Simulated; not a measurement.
# Mg2As2Eu, PBE: a self-consistent calculation at fixed positions

Program: an electronic-structure code (development build), plane waves with its own PAW datasets. The cell is a known structure type with other elements put in, then strained and with its atoms displaced. It was generated, and needn't be a real material.

## Input

Lengths are in Å, energies in eV and positions fractional. Keys for the starting density, mixing and convergence are left out.

```yaml
crystal:
  lattice:
    - [4.412448, -0.003349, 0.003418]
    - [-2.209124, 3.834504, 0.007555]
    - [0.005623, 0.017599, 7.270055]
  atoms:
    - { symbol: Mg, position: [0.338871, 0.67042, 0.636761] }
    - { symbol: Mg, position: [0.674075, 0.348113, 0.367182] }
    - { symbol: As, position: [0.663023, 0.333934, 0.750778] }
    - { symbol: As, position: [0.340589, 0.663573, 0.252609] }
    - { symbol: Eu, position: [0.997821, 0.007636, 0.999876] }
kpoints:
  mp_grid: { grid: [5, 5, 3], shift: [0.5, 0.0, 0.5] }
magnetization:
  spin_polarized: false
scf:
  occupations: { method: fermi_dirac }
  lower_state_search: "off"
hamiltonian:
  pseudopotentials: { kind: paw }
  xc: pbe
basis:
  ecutwfc: 420
```

## Result

- Free energy: -22324.3664 eV per cell, -4464.8733 eV per atom (its zero depends on the PAW datasets)
- Energy extrapolated to zero smearing: -22323.9035 eV per cell
- Valence electrons: 67
- k-points at the start of the run: 38
- Spin: not polarised

Electrons near each atom are the smooth valence density's integral over a sphere (radii in Å: Mg 1.40, As 1.40, Eu 1.40). The spheres may overlap, only waves up to 11 Å⁻¹ are summed, and the values aren't ionic charges.

| Atom | Electrons |
|---|---|
| Mg 1 | 8.96 |
| Mg 2 | 8.96 |
| As 3 | 14.18 |
| As 4 | 14.17 |
| Eu 5 | 14.74 |

Long-wave Fourier components of the smooth valence density, as the integral over the cell of the density times exp(-iG·r), in electrons:

| h k l | d, Å | Re | Im |
|---|---|---|---|
| 0 0 1 | 7.270 | 2.73 | 0.16 |
| 0 1 0 | 3.833 | -8.56 | -0.17 |
| 1 -1 0 | 3.827 | -6.54 | 0.80 |
| 1 0 0 | 3.822 | -8.46 | 0.61 |
| 0 0 2 | 3.635 | -13.4 | 0.55 |
| 0 1 1 | 3.397 | 25.3 | -0.25 |
| 1 0 1 | 3.388 | 6.73 | -0.21 |
| 1 -1 -1 | 3.388 | 5.77 | 1.25 |
| 1 -1 1 | 3.385 | 24.9 | 0.06 |
| 0 1 -1 | 3.384 | 6.58 | -1.54 |
| 1 0 -1 | 3.377 | 24.4 | 0.26 |
| 0 1 2 | 2.644 | 29.8 | -1.52 |
| 1 0 2 | 2.639 | 7.80 | 0.51 |
| 1 -1 -2 | 2.637 | 6.32 | 0.07 |

This state isn't known to be the ground state. Spin polarisation was switched off, and a magnetic state may lie much lower.
